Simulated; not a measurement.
# SnSiY2Au2, PBE: a self-consistent calculation at fixed positions

Program: an electronic-structure code (development build), plane waves with its own PAW datasets. The cell is a crystal's, with a point defect. It was generated, and needn't be a real material.

## Input

Lengths are in Å, energies in eV and positions fractional. Keys for the starting density, mixing and convergence are left out.

```yaml
crystal:
  lattice:
    - [4.368947, -0.026682, -0.002725]
    - [-2.207581, 3.705821, 0.01274]
    - [-0.004795, 0.02312, 7.506408]
  atoms:
    - { symbol: Sn, position: [0.322185, 0.653699, 0.772987] }
    - { symbol: Si, position: [0.673759, 0.330068, 0.276874] }
    - { symbol: "Y", position: [0.002728, 0.00399, 0.001644] }
    - { symbol: "Y", position: [0.978988, 0.991365, 0.502883] }
    - { symbol: Au, position: [0.322753, 0.672997, 0.235166] }
    - { symbol: Au, position: [0.678177, 0.337357, 0.731333] }
kpoints:
  mp_grid: { grid: [5, 5, 3], shift: [0.0, 0.0, 0.0] }
magnetization:
  spin_polarized: false
scf:
  occupations: { method: fermi_dirac }
  lower_state_search: "off"
hamiltonian:
  pseudopotentials: { kind: paw }
  xc: pbe
basis:
  ecutwfc: 420
```

## Result

- Free energy: -40659.7950 eV per cell, -6776.6325 eV per atom (its zero depends on the PAW datasets)
- Energy extrapolated to zero smearing: -40659.7659 eV per cell
- Valence electrons: 78
- k-points at the start of the run: 38
- Spin: not polarised

Electrons near each atom are the smooth valence density's integral over a sphere (radii in Å: Sn 1.40, Si 1.40, Y 1.40, Au 1.40). The spheres may overlap, only waves up to 11 Å⁻¹ are summed, and the values aren't ionic charges.

| Atom | Electrons |
|---|---|
| Sn 1 | 12.82 |
| Si 2 | 3.52 |
| Y 3 | 8.93 |
| Y 4 | 8.93 |
| Au 5 | 18.09 |
| Au 6 | 18.27 |

Long-wave Fourier components of the smooth valence density, as its integral over the cell times exp(-iG·r), in electrons:

| h k l | d, Å | Re | Im |
|---|---|---|---|
| 0 0 1 | 7.506 | 0.84 | 9.28 |
| 1 -1 0 | 3.780 | -8.29 | 7.07 |
| 0 0 2 | 3.753 | -24.7 | -2.75 |
| 1 0 0 | 3.740 | -4.14 | -6.30 |
| 0 1 0 | 3.692 | -6.90 | 6.97 |
| 1 -1 -1 | 3.382 | -12.5 | 6.08 |
| 1 -1 1 | 3.371 | 11.7 | 0.33 |
| 1 0 1 | 3.350 | -13.9 | -7.82 |
| 1 0 -1 | 3.345 | 13.4 | -1.63 |
| 0 1 1 | 3.321 | 13.1 | -1.84 |
| 0 1 -1 | 3.305 | -13.9 | 8.12 |
| 1 -1 -2 | 2.669 | 26.4 | -5.92 |
| 1 -1 2 | 2.658 | 22.1 | -3.91 |
| 1 0 2 | 2.652 | 23.2 | 6.85 |

This state isn't known to be the ground state.
